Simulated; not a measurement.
# Sc3SnB, BLYP: a self-consistent calculation at fixed positions

Program: an electronic-structure code (development build), plane waves with its own PAW datasets. The cell is strained, with displaced atoms. It was generated, and needn't be a real material.

## Input

Lengths are in Å, energies in eV and positions fractional. Keys for the starting density, mixing and convergence are left out.

```yaml
crystal:
  lattice:
    - [4.407307, -0.002216, -0.015712]
    - [-0.002216, 4.528663, 0.027395]
    - [-0.015712, 0.027395, 4.452672]
  atoms:
    - { symbol: Sc, position: [0.95284, 0.488654, 0.503305] }
    - { symbol: Sc, position: [0.489673, 0.016269, 0.532728] }
    - { symbol: Sc, position: [0.517004, 0.487034, 0.005069] }
    - { symbol: Sn, position: [0.987949, 0.967805, 0.990808] }
    - { symbol: B, position: [0.518573, 0.517674, 0.474128] }
kpoints:
  mp_grid: { grid: [4, 4, 4], shift: [0.0, 0.0, 0.0] }
magnetization:
  spin_polarized: false
scf:
  occupations: { method: cold, width: 0.1343 }
  lower_state_search: "off"
hamiltonian:
  pseudopotentials: { kind: paw }
  xc: blyp
basis:
  ecutwfc: 420
```

## Result

- Free energy: -12623.6220 eV per cell, -2524.7244 eV per atom (its zero depends on the PAW datasets)
- Energy extrapolated to zero smearing: -12623.6216 eV per cell
- Valence electrons: 50
- k-points at the start of the run: 36
- Spin: not polarised

Electrons near each atom are the smooth valence density's integral over a sphere (radii in Å: Sc 1.40, Sn 1.40, B 1.15). The spheres may overlap, only waves up to 11 Å⁻¹ are summed, and the values aren't ionic charges.

| Atom | Electrons |
|---|---|
| Sc 1 | 10.02 |
| Sc 2 | 9.79 |
| Sc 3 | 9.88 |
| Sn 4 | 12.49 |
| B 5 | 3.30 |

Long-wave Fourier components of the smooth valence density, as its integral over the cell times exp(-iG·r), in electrons:

| h k l | d, Å | Re | Im |
|---|---|---|---|
| 0 1 0 | 4.528 | -0.16 | 0.31 |
| 0 0 1 | 4.452 | 0.25 | 1.84 |
| 1 0 0 | 4.407 | -0.24 | 3.91 |
| 0 1 1 | 3.194 | 3.84 | 4.39 |
| 1 -1 0 | 3.160 | 3.80 | -4.98 |
| 1 1 0 | 3.157 | 3.82 | -0.38 |
| 0 1 -1 | 3.156 | 3.67 | -0.06 |
| 1 0 -1 | 3.143 | 3.75 | -0.18 |
| 1 0 1 | 3.121 | 3.82 | -0.62 |
| 1 -1 -1 | 2.594 | 21.9 | 1.47 |
| 1 1 1 | 2.579 | 21.6 | 2.66 |
| 1 1 -1 | 2.571 | 21.9 | 5.07 |
| 1 -1 1 | 2.561 | 22.1 | -0.93 |
| 0 2 0 | 2.264 | 20.6 | 2.74 |

This state isn't known to be the ground state.
